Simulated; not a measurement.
# CuN2Na2, a composed functional: a self-consistent calculation at fixed positions

Program: an electronic-structure code (development build), plane waves with its own PAW datasets. The cell is a known structure type with other elements put in, at an estimated volume. It was generated, and needn't be a real material.

## Input

Lengths are in Å, energies in eV and positions fractional. Keys for the starting density, mixing and convergence are left out.

```yaml
crystal:
  lattice:
    - [-3.64236424, 0.0, 0.0]
    - [0.0, -3.81264171, 3.76169608]
    - [0.0, 3.81264171, 3.76169608]
  atoms:
    - { symbol: Cu, position: [0.0, 0.0, 0.0], spin: 1.0 }
    - { symbol: "N", position: [0.0, 0.75, 0.25], spin: 0.0 }
    - { symbol: "N", position: [0.0, 0.25, 0.75], spin: 0.0 }
    - { symbol: Na, position: [0.5, 0.226, 0.226], spin: 0.0 }
    - { symbol: Na, position: [0.5, 0.774, 0.774], spin: 0.0 }
kpoints:
  mp_grid: { grid: [5, 4, 4], shift: [0, 0, 0] }
magnetization:
  spin_polarized: true
scf:
  occupations: { method: gaussian, width: 0.0433 }
hamiltonian:
  pseudopotentials: { kind: paw }
  xc: { preset: r2scan0, exx: 0.325 }
basis:
  ecutwfc: 500
```

## Result

- Free energy: -10367.9134 eV per cell, -2073.5827 eV per atom (its zero depends on the PAW datasets)
- Energy extrapolated to zero smearing: -10367.9131 eV per cell
- Valence electrons: 47
- k-points at the start of the run: 21
- Spin: collinear
- Total spin moment of the cell: about 3.0 μB

Electrons near each atom are the smooth valence density's integral over a sphere (radii in Å: Cu 1.40, N 1.02, Na 1.40). The spheres may overlap, only waves up to 11 Å⁻¹ are summed, and the values aren't ionic charges. The spin moments are the program's own, from other spheres that don't overlap.

| Atom | Electrons | Spin moment, μB |
|---|---|---|
| Cu 1 | 19.09 | 0.20 |
| N 2 | 4.40 | 1.15 |
| N 3 | 4.40 | 1.15 |
| Na 4 | 8.26 | -0.03 |
| Na 5 | 8.26 | -0.03 |

Long-wave Fourier components of the smooth valence density, as its integral over the cell times exp(-iG·r), in electrons:

| h k l | d, Å | Re | Im |
|---|---|---|---|
| 0 0 1 | 5.356 | 19.6 | 0.00 |
| 0 1 0 | 5.356 | 19.6 | 0.00 |
| 0 1 -1 | 3.813 | 22.5 | 0.00 |
| 0 1 1 | 3.762 | 10.2 | 0.00 |
| 1 0 0 | 3.642 | 9.41 | 0.00 |
| 1 0 1 | 3.012 | 12.5 | 0.00 |
| 1 0 -1 | 3.012 | 12.5 | 0.00 |
| 1 1 0 | 3.012 | 12.5 | 0.00 |
| 1 -1 0 | 3.012 | 12.5 | 0.00 |
| 0 0 2 | 2.678 | -4.13 | 0.00 |
| 0 2 0 | 2.678 | -4.13 | 0.00 |
| 1 1 -1 | 2.634 | -4.68 | 0.00 |
| 1 -1 1 | 2.634 | -4.68 | 0.00 |
| 1 1 1 | 2.617 | 31.4 | 0.00 |

This state isn't known to be the ground state.
